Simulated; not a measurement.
# CrN, HSE06: a self-consistent calculation at fixed positions

Program: an electronic-structure code (development build), plane waves with its own PAW datasets. The cell is a known structure type with other elements put in, at an estimated volume. It was generated, and needn't be a real material.

## Input

Lengths are in Å, energies in eV and positions fractional. Keys for the starting density, mixing and convergence are left out.

```yaml
crystal:
  lattice:
    - [0.0, 2.231984, 2.231984]
    - [2.231984, 0.0, 2.231984]
    - [2.231984, 2.231984, 0.0]
  atoms:
    - { symbol: Cr, position: [0.0, 0.0, 0.0], spin: 3.0 }
    - { symbol: "N", position: [0.5, 0.5, 0.5], spin: 0.0 }
kpoints:
  mp_grid: { grid: [4, 4, 4], shift: [0, 0, 0] }
magnetization:
  spin_polarized: true
scf:
  occupations: { method: fermi_dirac }
hamiltonian:
  pseudopotentials: { kind: paw }
  xc: hse06
basis:
  ecutwfc: 420
```

## Result

The hybrid ran on the mesh above. Its free energy and density were then corrected to a 7×7×7 mesh, by adding the change that a PBE run showed between the two meshes.

- Free energy: -3761.3103 eV per cell, -1880.6552 eV per atom (its zero depends on the PAW datasets)
- Valence electrons: 19
- k-points at the start of the run: 8
- Spin: collinear
- Total spin moment of the cell: about 3.1 μB

Electrons near each atom are the smooth valence density's integral over a sphere (radii in Å: Cr 1.40, N 1.02). The spheres may overlap, only waves up to 11 Å⁻¹ are summed, and the values aren't ionic charges. The spin moments are the program's own, from other spheres that don't overlap.

| Atom | Electrons | Spin moment, μB |
|---|---|---|
| Cr 1 | 13.16 | 2.70 |
| N 2 | 4.84 | -0.06 |

Long-wave Fourier components of the smooth valence density, as its integral over the cell times exp(-iG·r), in electrons:

| h k l | d, Å | Re | Im |
|---|---|---|---|
| 0 0 1 | 2.577 | 5.34 | 0.00 |
| 0 1 0 | 2.577 | 5.34 | 0.00 |
| 1 0 0 | 2.577 | 5.34 | 0.00 |
| 1 1 1 | 2.577 | 5.34 | 0.00 |
| 0 1 1 | 2.232 | 9.82 | 0.00 |
| 1 0 1 | 2.232 | 9.82 | 0.00 |
| 1 1 0 | 2.232 | 9.82 | 0.00 |
| 1 2 1 | 1.578 | 6.04 | 0.00 |
| 2 1 1 | 1.578 | 6.04 | 0.00 |
| 0 1 -1 | 1.578 | 6.04 | 0.00 |
| 1 0 -1 | 1.578 | 6.04 | 0.00 |
| 1 1 2 | 1.578 | 6.04 | 0.00 |
| 1 -1 0 | 1.578 | 6.04 | 0.00 |
| 0 1 2 | 1.346 | 3.02 | 0.00 |

This state isn't known to be the ground state. A hybrid can settle in a wrong state on a partly filled d or f shell, so these values are doubtful.
